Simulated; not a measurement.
# YAu, r2SCAN: a self-consistent calculation at fixed positions

Program: an electronic-structure code (development build), plane waves with its own PAW datasets. The cell is a known structure type with other elements put in, at an estimated volume. It was generated, and needn't be a real material.

## Input

Lengths are in Å, energies in eV and positions fractional. Keys for the starting density, mixing and convergence are left out.

```yaml
crystal:
  lattice:
    - [3.481451, 0.0, 0.0]
    - [0.0, 3.481451, 0.0]
    - [0.0, 0.0, 3.481451]
  atoms:
    - { symbol: "Y", position: [0.5, 0.5, 0.5] }
    - { symbol: Au, position: [0.0, 0.0, 0.0] }
kpoints:
  mp_grid: { grid: [5, 5, 5], shift: [0.0, 0.0, 0.0] }
magnetization:
  spin_polarized: false
scf:
  occupations: { method: fermi_dirac }
  lower_state_search: "off"
hamiltonian:
  pseudopotentials: { kind: paw }
  xc: r2scan
basis:
  ecutwfc: 500
```

## Result

- Free energy: -17025.0476 eV per cell, -8512.5238 eV per atom (its zero depends on the PAW datasets)
- Energy extrapolated to zero smearing: -17025.0353 eV per cell
- Valence electrons: 30
- k-points at the start of the run: 10
- Spin: not polarised

Electrons near each atom are the smooth valence density's integral over a sphere (radii in Å: Y 1.40, Au 1.40). The spheres may overlap, only waves up to 11 Å⁻¹ are summed, and the values aren't ionic charges.

| Atom | Electrons |
|---|---|
| Y 1 | 8.91 |
| Au 2 | 18.04 |

Long-wave Fourier components of the smooth valence density, as its integral over the cell times exp(-iG·r), in electrons:

| h k l | d, Å | Re | Im |
|---|---|---|---|
| 0 0 1 | 3.482 | 7.13 | 0.00 |
| 0 1 0 | 3.482 | 7.13 | 0.00 |
| 1 0 0 | 3.482 | 7.13 | 0.00 |
| 0 1 1 | 2.462 | 13.5 | 0.00 |
| 0 1 -1 | 2.462 | 13.5 | 0.00 |
| 1 0 1 | 2.462 | 13.5 | 0.00 |
| 1 0 -1 | 2.462 | 13.5 | 0.00 |
| 1 1 0 | 2.462 | 13.5 | 0.00 |
| 1 -1 0 | 2.462 | 13.5 | 0.00 |
| 1 1 1 | 2.010 | 4.04 | 0.00 |
| 1 1 -1 | 2.010 | 4.04 | 0.00 |
| 1 -1 1 | 2.010 | 4.04 | 0.00 |
| 1 -1 -1 | 2.010 | 4.04 | 0.00 |
| 0 0 2 | 1.741 | 7.38 | 0.00 |

This state isn't known to be the ground state.
